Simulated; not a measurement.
# Nb4O8Na2, r2SCAN: a self-consistent calculation at fixed positions

Program: an electronic-structure code (development build), plane waves with its own PAW datasets. The cell is a known structure type with other elements put in, at an estimated volume. It was generated, and needn't be a real material.

## Input

Lengths are in Å, energies in eV and positions fractional. Keys for the starting density, mixing and convergence are left out.

```yaml
crystal:
  lattice:
    - [0.0, 5.86247906, 0.0]
    - [4.21149032, -2.93123953, 4.38277365]
    - [2.61514971, 0.0, -4.38277365]
  atoms:
    - { symbol: Nb, position: [0.6153, 0.4974, 0.2698] }
    - { symbol: Nb, position: [0.1179, 0.5026, 0.2302] }
    - { symbol: Nb, position: [0.3847, 0.5026, 0.7302] }
    - { symbol: Nb, position: [0.8821, 0.4974, 0.7698] }
    - { symbol: O, position: [0.4762, 0.7044, 0.4824] }
    - { symbol: O, position: [0.7718, 0.2956, 0.0176] }
    - { symbol: O, position: [0.5238, 0.2956, 0.5176] }
    - { symbol: O, position: [0.2282, 0.7044, 0.9824] }
    - { symbol: O, position: [0.2894, 0.3228, 0.0318] }
    - { symbol: O, position: [0.9666, 0.6772, 0.4682] }
    - { symbol: O, position: [0.7106, 0.6772, 0.9682] }
    - { symbol: O, position: [0.0334, 0.3228, 0.5318] }
    - { symbol: Na, position: [0.301, 0.0, 0.75] }
    - { symbol: Na, position: [0.699, 0.0, 0.25] }
kpoints:
  mp_grid: { grid: [4, 3, 4], shift: [0.0, 0.5, 0.0] }
magnetization:
  spin_polarized: false
scf:
  occupations: { method: fermi_dirac }
  lower_state_search: "off"
hamiltonian:
  pseudopotentials: { kind: paw }
  xc: r2scan
basis:
  ecutwfc: 500
```

## Result

- Free energy: -25792.2210 eV per cell, -1842.3015 eV per atom (its zero depends on the PAW datasets)
- Energy extrapolated to zero smearing: -25792.1662 eV per cell
- Valence electrons: 118
- k-points at the start of the run: 26
- Spin: not polarised

Electrons near each atom are the smooth valence density's integral over a sphere (radii in Å: Nb 1.40, O 0.95, Na 1.40). The spheres may overlap, only waves up to 11 Å⁻¹ are summed, and the values aren't ionic charges.

| Atom | Electrons |
|---|---|
| Nb 1 | 12.25 |
| Nb 2 | 12.25 |
| Nb 3 | 12.25 |
| Nb 4 | 12.25 |
| O 5 | 5.84 |
| O 6 | 5.84 |
| O 7 | 5.84 |
| O 8 | 5.84 |
| O 9 | 5.89 |
| O 10 | 5.89 |
| O 11 | 5.89 |
| O 12 | 5.89 |
| Na 13 | 8.33 |
| Na 14 | 8.33 |

Long-wave Fourier components of the smooth valence density, as its integral over the cell times exp(-iG·r), in electrons:

| h k l | d, Å | Re | Im |
|---|---|---|---|
| 0 1 0 | 5.862 | -42.5 | 0.00 |
| 1 0 0 | 5.244 | -6.56 | 0.00 |
| 1 -1 0 | 5.244 | -6.56 | 0.00 |
| 1 0 -1 | 3.821 | -10.6 | 0.00 |
| 1 -1 1 | 3.821 | 10.6 | 0.00 |
| 1 0 1 | 3.394 | 14.7 | 0.00 |
| 1 -1 -1 | 3.394 | -14.7 | 0.00 |
| 1 1 0 | 3.252 | -4.22 | 0.00 |
| 1 -2 0 | 3.252 | -4.22 | 0.00 |
| 1 1 -1 | 3.038 | -13.9 | 0.00 |
| 1 -2 1 | 3.038 | 13.9 | 0.00 |
| 2 -1 0 | 2.931 | -14.0 | 0.00 |
| 0 2 0 | 2.931 | 13.6 | 0.00 |
| 2 0 0 | 2.622 | -7.37 | 0.00 |

This state isn't known to be the ground state.
